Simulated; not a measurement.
# F12Bi2Tl, r2SCAN: a self-consistent calculation at fixed positions

Program: an electronic-structure code (development build), plane waves with its own PAW datasets. The cell is a known structure type with other elements put in, at an estimated volume. It was generated, and needn't be a real material.

## Input

Lengths are in Å, energies in eV and positions fractional. Keys for the starting density, mixing and convergence are left out.

```yaml
crystal:
  lattice:
    - [5.358928, 0.0, 0.0]
    - [2.414219, 5.19623, 0.0]
    - [0.171336, 2.354262, 8.866459]
  atoms:
    - { symbol: F, position: [0.323, 0.245, 0.223] }
    - { symbol: F, position: [0.677, 0.755, 0.777] }
    - { symbol: F, position: [0.134, 0.789, 0.286] }
    - { symbol: F, position: [0.866, 0.211, 0.714] }
    - { symbol: F, position: [0.682, 0.764, 0.126] }
    - { symbol: F, position: [0.318, 0.236, 0.874] }
    - { symbol: F, position: [0.771, 0.237, 0.37] }
    - { symbol: F, position: [0.229, 0.763, 0.63] }
    - { symbol: Bi, position: [0.7261, 0.01872, 0.22639] }
    - { symbol: Bi, position: [0.2739, 0.98128, 0.77361] }
    - { symbol: F, position: [0.684, 0.773, 0.427] }
    - { symbol: F, position: [0.316, 0.227, 0.573] }
    - { symbol: F, position: [0.8, 0.25, 0.048] }
    - { symbol: F, position: [0.2, 0.75, 0.952] }
    - { symbol: Tl, position: [0.5, 0.5, 0.5] }
kpoints:
  mp_grid: { grid: [4, 4, 2], shift: [0.5, 0.5, 0.0] }
magnetization:
  spin_polarized: false
scf:
  occupations: { method: fermi_dirac }
  lower_state_search: "off"
hamiltonian:
  pseudopotentials: { kind: paw }
  xc: r2scan
basis:
  ecutwfc: 500
```

## Result

- Free energy: -45992.2826 eV per cell, -3066.1522 eV per atom (its zero depends on the PAW datasets)
- Energy extrapolated to zero smearing: -45992.2543 eV per cell
- Valence electrons: 127
- k-points at the start of the run: 16
- Spin: not polarised

Electrons near each atom are the smooth valence density's integral over a sphere (radii in Å: F 0.96, Bi 1.40, Tl 1.40). The spheres may overlap, only waves up to 11 Å⁻¹ are summed, and the values aren't ionic charges.

| Atom | Electrons |
|---|---|
| F 1 | 6.69 |
| F 2 | 6.69 |
| F 3 | 6.71 |
| F 4 | 6.71 |
| F 5 | 6.68 |
| F 6 | 6.68 |
| F 7 | 6.72 |
| F 8 | 6.72 |
| Bi 9 | 13.12 |
| Bi 10 | 13.12 |
| F 11 | 6.73 |
| F 12 | 6.73 |
| F 13 | 6.68 |
| F 14 | 6.68 |
| Tl 15 | 11.11 |

Long-wave Fourier components of the smooth valence density, as its integral over the cell times exp(-iG·r), in electrons:

| h k l | d, Å | Re | Im |
|---|---|---|---|
| 0 0 1 | 8.867 | -7.24 | 0.00 |
| 0 1 0 | 5.022 | 19.8 | 0.00 |
| 0 1 1 | 4.948 | 9.12 | 0.00 |
| 1 0 0 | 4.838 | -14.8 | 0.00 |
| 1 1 0 | 4.612 | 8.79 | 0.00 |
| 0 0 2 | 4.433 | -16.8 | 0.00 |
| 1 0 -1 | 4.426 | -16.5 | 0.00 |
| 1 1 1 | 4.361 | 16.8 | 0.00 |
| 1 0 1 | 4.089 | 33.7 | 0.00 |
| 0 1 -1 | 3.956 | 10.5 | 0.00 |
| 1 1 -1 | 3.867 | -31.0 | 0.00 |
| 0 1 2 | 3.850 | -30.5 | 0.00 |
| 1 1 2 | 3.459 | 12.2 | 0.00 |
| 1 0 -2 | 3.433 | -9.49 | 0.00 |

This state isn't known to be the ground state.
